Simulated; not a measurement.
# Li2Ca2Ho2, PBE: a self-consistent calculation at fixed positions

Program: an electronic-structure code (development build), plane waves with its own PAW datasets. The cell is a known structure type with other elements put in, at an estimated volume. It was generated, and needn't be a real material.

## Input

Lengths are in Å, energies in eV and positions fractional. Keys for the starting density, mixing and convergence are left out.

```yaml
crystal:
  lattice:
    - [0.0, 10.73204168, 0.0]
    - [5.36602084, 0.0, 0.0]
    - [2.68301042, 2.68301042, -5.64809346]
  atoms:
    - { symbol: Li, position: [0.0, 0.0, 0.0], spin: 0.0 }
    - { symbol: Li, position: [0.5, 0.0, 0.0], spin: 0.0 }
    - { symbol: Ca, position: [0.125, 0.75, 0.5], spin: 0.0 }
    - { symbol: Ca, position: [0.625, 0.75, 0.5], spin: 0.0 }
    - { symbol: Ho, position: [0.25, 0.5, 0.0], spin: 4.0 }
    - { symbol: Ho, position: [0.75, 0.5, 0.0], spin: -4.0 }
kpoints:
  mp_grid: { grid: [2, 4, 3], shift: [0.0, 0.0, 0.5] }
magnetization:
  spin_polarized: true
scf:
  occupations: { method: fermi_dirac, width: 0.0187 }
hamiltonian:
  pseudopotentials: { kind: paw }
  xc: pbe
basis:
  ecutwfc: 420
```

## Result

- Free energy: -26678.2267 eV per cell, -4446.3711 eV per atom (its zero depends on the PAW datasets)
- Energy extrapolated to zero smearing: -26678.2151 eV per cell
- Valence electrons: 68
- k-points at the start of the run: 14
- Spin: collinear
- Total spin moment of the cell: about 0.0 μB

Electrons near each atom are the smooth valence density's integral over a sphere (radii in Å: Li 1.40, Ca 1.40, Ho 1.40). The spheres may overlap, only waves up to 11 Å⁻¹ are summed, and the values aren't ionic charges. The spin moments are the program's own, from other spheres that don't overlap.

| Atom | Electrons | Spin moment, μB |
|---|---|---|
| Li 1 | 2.34 | 0.01 |
| Li 2 | 2.34 | -0.01 |
| Ca 3 | 8.26 | 0.01 |
| Ca 4 | 8.26 | -0.01 |
| Ho 5 | 18.75 | 3.29 |
| Ho 6 | 18.75 | -3.29 |

Long-wave Fourier components of the smooth valence density, as its integral over the cell times exp(-iG·r), in electrons:

| h k l | d, Å | Re | Im |
|---|---|---|---|
| 0 0 1 | 5.648 | 24.7 | 0.00 |
| 0 1 0 | 4.847 | -29.5 | 14.8 |
| 0 1 1 | 4.847 | -29.5 | -14.8 |
| 2 0 0 | 4.847 | -29.5 | -14.8 |
| 2 0 1 | 4.847 | -29.5 | 14.8 |
| 2 1 1 | 3.794 | 21.7 | 0.00 |
| 2 -1 0 | 3.794 | 21.7 | 0.02 |
| 2 1 0 | 3.150 | 43.1 | 0.00 |
| 2 1 2 | 3.150 | 43.1 | 0.00 |
| 2 -1 1 | 3.150 | 43.1 | 0.01 |
| 2 -1 -1 | 3.150 | 43.1 | 0.00 |
| 0 1 2 | 3.082 | -24.1 | 11.1 |
| 0 1 -1 | 3.082 | -24.1 | -11.1 |
| 2 0 2 | 3.082 | -24.1 | -11.1 |

This state isn't known to be the ground state. An open f shell has many self-consistent states, and a run often ends in a higher one.
